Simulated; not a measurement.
# Ir3Co2, PBE: a self-consistent calculation at fixed positions

Program: an electronic-structure code (development build), plane waves with its own PAW datasets. The cell is a known structure type with other elements put in, then strained and with its atoms displaced. It was generated, and needn't be a real material.

## Input

Lengths are in Å, energies in eV and positions fractional. Keys for the starting density, mixing and convergence are left out.

```yaml
crystal:
  lattice:
    - [0.017039, 3.058239, -0.034846]
    - [3.150655, 0.017039, 0.020864]
    - [1.539414, 1.611848, -6.588796]
  atoms:
    - { symbol: Ir, position: [0.390241, 0.362827, 0.265826] }
    - { symbol: Ir, position: [0.614537, 0.697602, 0.741144] }
    - { symbol: Co, position: [0.737879, 0.270971, 0.509842] }
    - { symbol: Co, position: [0.258976, 0.733123, 0.496404] }
    - { symbol: Ir, position: [0.016577, 0.044095, 0.000922] }
kpoints:
  mp_grid: { grid: [6, 6, 3], shift: [0.5, 0.0, 0.5] }
magnetization:
  spin_polarized: false
scf:
  occupations: { method: fermi_dirac, width: 0.0226 }
  lower_state_search: "off"
hamiltonian:
  pseudopotentials: { kind: paw }
  xc: pbe
basis:
  ecutwfc: 420
```

## Result

- Free energy: -46051.8652 eV per cell, -9210.3730 eV per atom (its zero depends on the PAW datasets)
- Energy extrapolated to zero smearing: -46051.8584 eV per cell
- Valence electrons: 85
- k-points at the start of the run: 54
- Spin: not polarised

Electrons near each atom are the smooth valence density's integral over a sphere (radii in Å: Ir 1.40, Co 1.39). The spheres may overlap, only waves up to 11 Å⁻¹ are summed, and the values aren't ionic charges.

| Atom | Electrons |
|---|---|
| Ir 1 | 16.60 |
| Ir 2 | 16.59 |
| Co 3 | 18.92 |
| Co 4 | 18.85 |
| Ir 5 | 15.90 |

Long-wave Fourier components of the smooth valence density, as its integral over the cell times exp(-iG·r), in electrons:

| h k l | d, Å | Re | Im |
|---|---|---|---|
| 0 0 1 | 6.580 | -18.9 | 0.58 |
| 0 0 2 | 3.290 | 15.7 | -0.21 |
| 0 1 0 | 3.073 | -3.11 | -0.85 |
| 0 1 1 | 3.054 | -2.48 | 0.54 |
| 1 0 1 | 2.993 | -1.09 | -0.67 |
| 1 0 0 | 2.963 | -6.79 | -0.83 |
| 0 1 -1 | 2.575 | 24.7 | -4.75 |
| 0 1 2 | 2.542 | 13.3 | -4.48 |
| 1 0 2 | 2.536 | 22.5 | -1.78 |
| 1 0 -1 | 2.482 | 21.7 | -0.63 |
| 1 1 1 | 2.206 | -1.37 | -5.10 |
| 0 0 3 | 2.193 | -10.6 | 0.88 |
| 1 -1 0 | 2.182 | -1.44 | 2.85 |
| 1 1 2 | 2.096 | 25.7 | -3.28 |

This state isn't known to be the ground state.
